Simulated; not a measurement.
# Te2SbAg, PBEsol: a self-consistent calculation at fixed positions

Program: an electronic-structure code (development build), plane waves with its own PAW datasets. The cell matches entry 4111783 of the Crystallography Open Database, at 1.013 times its volume per atom.

## Input

Lengths are in Å, energies in eV and positions fractional. Keys for the starting density, mixing and convergence are left out.

```yaml
crystal:
  lattice:
    - [4.308343, 0.0, 0.0]
    - [0.0, 4.308343, 0.0]
    - [0.0, 0.0, 6.092924]
  atoms:
    - { symbol: Te, position: [0.0, 0.0, 0.0] }
    - { symbol: Te, position: [0.5, 0.5, 0.5] }
    - { symbol: Sb, position: [0.0, 0.0, 0.5] }
    - { symbol: Ag, position: [0.5, 0.5, 0.0] }
kpoints:
  mp_grid: { grid: [4, 4, 3], shift: [0.0, 0.0, 0.5] }
magnetization:
  spin_polarized: false
scf:
  occupations: { method: fermi_dirac }
  lower_state_search: "off"
hamiltonian:
  pseudopotentials: { kind: paw }
  xc: pbesol
basis:
  ecutwfc: 420
```

## Result

- Free energy: -27733.4276 eV per cell, -6933.3569 eV per atom (its zero depends on the PAW datasets)
- Energy extrapolated to zero smearing: -27733.3936 eV per cell
- Valence electrons: 66
- k-points at the start of the run: 12
- Spin: not polarised

Electrons near each atom are the smooth valence density's integral over a sphere (radii in Å: Te 1.40, Sb 1.40, Ag 1.40). The spheres may overlap, only waves up to 11 Å⁻¹ are summed, and the values aren't ionic charges.

| Atom | Electrons |
|---|---|
| Te 1 | 14.03 |
| Te 2 | 14.04 |
| Sb 3 | 12.97 |
| Ag 4 | 17.90 |

Long-wave Fourier components of the smooth valence density, as the integral over the cell of the density times exp(-iG·r), in electrons:

| h k l | d, Å | Re | Im |
|---|---|---|---|
| 0 0 1 | 6.093 | 4.27 | 0.00 |
| 0 1 0 | 4.308 | -4.16 | 0.00 |
| 1 0 0 | 4.308 | -4.16 | 0.00 |
| 0 1 1 | 3.518 | -2.67 | 0.00 |
| 0 1 -1 | 3.518 | -2.67 | 0.00 |
| 1 0 1 | 3.518 | -2.67 | 0.00 |
| 1 0 -1 | 3.518 | -2.67 | 0.00 |
| 0 0 2 | 3.046 | 40.6 | 0.00 |
| 1 1 0 | 3.046 | 40.6 | 0.00 |
| 1 -1 0 | 3.046 | 40.6 | 0.00 |
| 1 1 1 | 2.725 | 3.56 | 0.00 |
| 1 1 -1 | 2.725 | 3.56 | 0.00 |
| 1 -1 1 | 2.725 | 3.56 | 0.00 |
| 1 -1 -1 | 2.725 | 3.56 | 0.00 |

This state isn't known to be the ground state.
